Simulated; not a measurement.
# Te2OsSc6, PBE: a self-consistent calculation at fixed positions

Program: an electronic-structure code (development build), plane waves with its own PAW datasets. The cell is disordered. It was generated, and needn't be a real material.

## Input

Lengths are in Å, energies in eV and positions fractional. Keys for the starting density, mixing and convergence are left out.

```yaml
crystal:
  lattice:
    - [5.93801, 0.497575, -0.92341]
    - [0.295922, 6.015735, 0.291837]
    - [0.781932, 0.437649, 5.840355]
  atoms:
    - { symbol: Te, position: [0.363663, 0.639179, 0.734402] }
    - { symbol: Te, position: [0.141209, 0.331375, 0.5917] }
    - { symbol: Os, position: [0.706186, 0.436651, 0.54008] }
    - { symbol: Sc, position: [0.255496, 0.627833, 0.223049] }
    - { symbol: Sc, position: [0.913899, 0.69232, 0.837193] }
    - { symbol: Sc, position: [0.659706, 0.344824, 0.085893] }
    - { symbol: Sc, position: [0.118458, 0.108827, 0.036184] }
    - { symbol: Sc, position: [0.527105, 0.050509, 0.752181] }
    - { symbol: Sc, position: [0.795975, 0.872327, 0.338685] }
kpoints:
  mp_grid: { grid: [3, 3, 3], shift: [0.5, 0.5, 0.0] }
magnetization:
  spin_polarized: false
scf:
  occupations: { method: fermi_dirac }
  lower_state_search: "off"
hamiltonian:
  pseudopotentials: { kind: paw }
  xc: pbe
basis:
  ecutwfc: 420
```

## Result

- Free energy: -38157.5341 eV per cell, -4239.7260 eV per atom (its zero depends on the PAW datasets)
- Energy extrapolated to zero smearing: -38157.3548 eV per cell
- Valence electrons: 114
- k-points at the start of the run: 14
- Spin: not polarised

Electrons near each atom are the smooth valence density's integral over a sphere (radii in Å: Te 1.40, Os 1.40, Sc 1.40). The spheres may overlap, only waves up to 11 Å⁻¹ are summed, and the values aren't ionic charges.

| Atom | Electrons |
|---|---|
| Te 1 | 14.40 |
| Te 2 | 14.39 |
| Os 3 | 14.82 |
| Sc 4 | 9.62 |
| Sc 5 | 9.69 |
| Sc 6 | 9.60 |
| Sc 7 | 9.56 |
| Sc 8 | 9.67 |
| Sc 9 | 9.48 |

Long-wave Fourier components of the smooth valence density, as its integral over the cell times exp(-iG·r), in electrons:

| h k l | d, Å | Re | Im |
|---|---|---|---|
| 1 0 0 | 5.981 | -1.07 | -0.05 |
| 0 1 0 | 5.933 | -20.6 | -1.20 |
| 0 0 1 | 5.857 | -7.39 | 17.6 |
| 1 1 0 | 4.506 | 5.63 | 1.40 |
| 0 1 1 | 4.471 | 13.6 | -3.14 |
| 1 0 -1 | 4.252 | -5.13 | 2.04 |
| 1 0 1 | 4.121 | 8.91 | -12.3 |
| 1 -1 0 | 3.969 | 0.79 | 3.30 |
| 0 1 -1 | 3.919 | 12.8 | 9.67 |
| 1 1 1 | 3.710 | 13.1 | -8.66 |
| 1 -1 -1 | 3.465 | 0.80 | -3.14 |
| 1 1 -1 | 3.447 | 3.72 | 13.1 |
| 1 -1 1 | 3.132 | -2.71 | -15.0 |
| 2 0 0 | 2.990 | -15.8 | -9.27 |

This state isn't known to be the ground state.
